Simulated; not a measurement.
# RuF3, PBE: a self-consistent calculation at fixed positions

Program: an electronic-structure code (development build), plane waves with its own PAW datasets. The system is an isolated atom, molecule or cluster in a periodic box.

## Input

Lengths are in Å, energies in eV and positions fractional. Keys for the starting density, mixing and convergence are left out.

```yaml
crystal:
  lattice:
    - [12.109418, 0.0, 0.0]
    - [0.0, 12.109418, 0.0]
    - [0.0, 0.0, 12.109418]
  atoms:
    - { symbol: Ru, position: [0.5, 0.5, 0.5] }
    - { symbol: F, position: [0.642227557, 0.5, 0.558429472] }
    - { symbol: F, position: [0.428886221, 0.623172678, 0.558429472] }
    - { symbol: F, position: [0.428886221, 0.376827322, 0.558429472] }
kpoints:
  mp_grid: { grid: [1, 1, 1], shift: [0.0, 0.0, 0.0] }
magnetization:
  spin_polarized: false
scf:
  occupations: { method: fermi_dirac }
  lower_state_search: "off"
hamiltonian:
  pseudopotentials: { kind: paw }
  xc: pbe
basis:
  ecutwfc: 420
```

## Result

- Free energy: -8298.6450 eV per cell, -2074.6612 eV per atom (its zero depends on the PAW datasets)
- Energy extrapolated to zero smearing: -8298.5118 eV per cell
- Valence electrons: 37
- k-points at the start of the run: 1
- Spin: not polarised

Electrons near each atom are the smooth valence density's integral over a sphere (radii in Å: Ru 1.40, F 0.96). The spheres may overlap, only waves up to 11 Å⁻¹ are summed, and the values aren't ionic charges.

| Atom | Electrons |
|---|---|
| Ru 1 | 15.36 |
| F 2 | 6.65 |
| F 3 | 6.65 |
| F 4 | 6.65 |

Long-wave Fourier components of the smooth valence density, as its integral over the cell times exp(-iG·r), in electrons:

| h k l | d, Å | Re | Im |
|---|---|---|---|
| 0 0 1 | 12.109 | -34.6 | 7.65 |
| 0 1 0 | 12.109 | -32.0 | 0.00 |
| 1 0 0 | 12.109 | -32.0 | -0.61 |
| 0 1 1 | 8.563 | 30.1 | -6.08 |
| 0 1 -1 | 8.563 | 30.1 | 6.08 |
| 1 0 1 | 8.563 | 30.3 | -5.52 |
| 1 0 -1 | 8.563 | 29.9 | 6.63 |
| 1 1 0 | 8.563 | 27.7 | -1.13 |
| 1 -1 0 | 8.563 | 27.7 | -1.13 |
| 1 1 1 | 6.991 | -25.7 | 5.74 |
| 1 1 -1 | 6.991 | -26.5 | -3.67 |
| 1 -1 1 | 6.991 | -25.7 | 5.74 |
| 1 -1 -1 | 6.991 | -26.5 | -3.67 |
| 0 0 2 | 6.055 | 28.3 | -13.5 |

This state isn't known to be the ground state.
